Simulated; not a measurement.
# Sr2H2Br2, PBE: a self-consistent calculation at fixed positions

Program: an electronic-structure code (development build), plane waves with its own PAW datasets. The cell is strained, with displaced atoms. It was generated, and needn't be a real material.

## Input

Lengths are in Å, energies in eV and positions fractional. Keys for the starting density, mixing and convergence are left out.

```yaml
crystal:
  lattice:
    - [4.147592, 0.036511, -0.004581]
    - [0.036511, 4.345104, -0.060904]
    - [-0.00785, -0.10437, 7.276184]
  atoms:
    - { symbol: Sr, position: [0.9873, 0.482563, 0.15691] }
    - { symbol: Sr, position: [0.481916, 0.99019, 0.820861] }
    - { symbol: H, position: [0.007121, 0.989328, 0.999108] }
    - { symbol: H, position: [0.495664, 0.489811, 0.013488] }
    - { symbol: Br, position: [0.993327, 0.518371, 0.685038] }
    - { symbol: Br, position: [0.49542, 0.998093, 0.318428] }
kpoints:
  mp_grid: { grid: [4, 4, 3], shift: [0.0, 0.5, 0.0] }
magnetization:
  spin_polarized: false
scf:
  occupations: { method: fermi_dirac }
  lower_state_search: "off"
hamiltonian:
  pseudopotentials: { kind: paw }
  xc: pbe
basis:
  ecutwfc: 420
```

## Result

- Free energy: -12694.6495 eV per cell, -2115.7749 eV per atom (its zero depends on the PAW datasets)
- Energy extrapolated to zero smearing: -12694.6495 eV per cell
- Valence electrons: 36
- k-points at the start of the run: 24
- Spin: not polarised

Electrons near each atom are the smooth valence density's integral over a sphere (radii in Å: Sr 1.40, H 0.66, Br 1.40). The spheres may overlap, only waves up to 11 Å⁻¹ are summed, and the values aren't ionic charges.

| Atom | Electrons |
|---|---|
| Sr 1 | 8.05 |
| Sr 2 | 8.02 |
| H 3 | 0.67 |
| H 4 | 0.68 |
| Br 5 | 6.14 |
| Br 6 | 6.12 |

Long-wave Fourier components of the smooth valence density, as the integral over the cell of the density times exp(-iG·r), in electrons:

| h k l | d, Å | Re | Im |
|---|---|---|---|
| 0 0 1 | 7.274 | 5.38 | 0.52 |
| 0 1 0 | 4.343 | 0.06 | 0.29 |
| 1 0 0 | 4.147 | 0.01 | -0.22 |
| 0 1 -1 | 3.776 | 0.47 | -3.13 |
| 0 1 1 | 3.683 | -2.02 | 2.32 |
| 0 0 2 | 3.637 | -9.07 | -0.82 |
| 1 0 -1 | 3.606 | 0.08 | 2.42 |
| 1 0 1 | 3.600 | 1.47 | -2.65 |
| 1 1 0 | 3.026 | -13.4 | -1.49 |
| 1 -1 0 | 2.974 | -13.1 | -0.71 |
| 0 1 -2 | 2.828 | -0.49 | -11.5 |
| 1 1 -1 | 2.815 | -0.27 | -0.33 |
| 1 1 1 | 2.773 | -0.79 | -1.07 |
| 1 -1 1 | 2.770 | 0.00 | -0.32 |

This state isn't known to be the ground state.
